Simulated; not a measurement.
# SnMg2, PBE: a self-consistent calculation at fixed positions

Program: an electronic-structure code (development build), plane waves with its own PAW datasets. The cell is strained, with displaced atoms. It was generated, and needn't be a real material.

## Input

Lengths are in Å, energies in eV and positions fractional. Keys for the starting density, mixing and convergence are left out.

```yaml
crystal:
  lattice:
    - [0.0166, 3.438007, 3.463711]
    - [3.423055, 0.052656, 3.427654]
    - [3.469995, 3.44889, 0.005717]
  atoms:
    - { symbol: Sn, position: [0.998429, 0.009358, 0.987929] }
    - { symbol: Mg, position: [0.21692, 0.2256, 0.289751] }
    - { symbol: Mg, position: [0.741053, 0.737814, 0.801294] }
kpoints:
  mp_grid: { grid: [5, 5, 5], shift: [0.0, 0.5, 0.5] }
magnetization:
  spin_polarized: false
scf:
  occupations: { method: fermi_dirac, width: 0.0211 }
  lower_state_search: "off"
hamiltonian:
  pseudopotentials: { kind: paw }
  xc: pbe
basis:
  ecutwfc: 420
```

## Result

- Free energy: -9872.2812 eV per cell, -3290.7604 eV per atom (its zero depends on the PAW datasets)
- Energy extrapolated to zero smearing: -9872.2809 eV per cell
- Valence electrons: 34
- k-points at the start of the run: 63
- Spin: not polarised

Electrons near each atom are the smooth valence density's integral over a sphere (radii in Å: Sn 1.40, Mg 1.40). The spheres may overlap, only waves up to 11 Å⁻¹ are summed, and the values aren't ionic charges.

| Atom | Electrons |
|---|---|
| Sn 1 | 12.40 |
| Mg 2 | 8.84 |
| Mg 3 | 8.84 |

Long-wave Fourier components of the smooth valence density, as its integral over the cell times exp(-iG·r), in electrons:

| h k l | d, Å | Re | Im |
|---|---|---|---|
| 1 1 1 | 3.993 | 7.76 | 0.37 |
| 0 0 1 | 3.983 | 10.6 | 0.63 |
| 1 0 0 | 3.967 | 11.3 | 0.25 |
| 0 1 0 | 3.911 | 10.6 | -0.53 |
| 1 1 0 | 3.442 | -5.23 | -4.10 |
| 0 1 1 | 3.438 | -5.52 | 2.70 |
| 1 0 1 | 3.417 | -5.54 | 3.07 |
| 1 1 2 | 2.446 | 18.5 | -3.37 |
| 1 0 -1 | 2.443 | 18.3 | 4.80 |
| 2 1 1 | 2.440 | 19.0 | 1.41 |
| 1 2 1 | 2.422 | 19.0 | 0.75 |
| 0 1 -1 | 2.410 | 18.1 | 4.13 |
| 1 -1 0 | 2.401 | 19.2 | 0.66 |
| 0 1 2 | 2.086 | 4.19 | 1.08 |

This state isn't known to be the ground state.
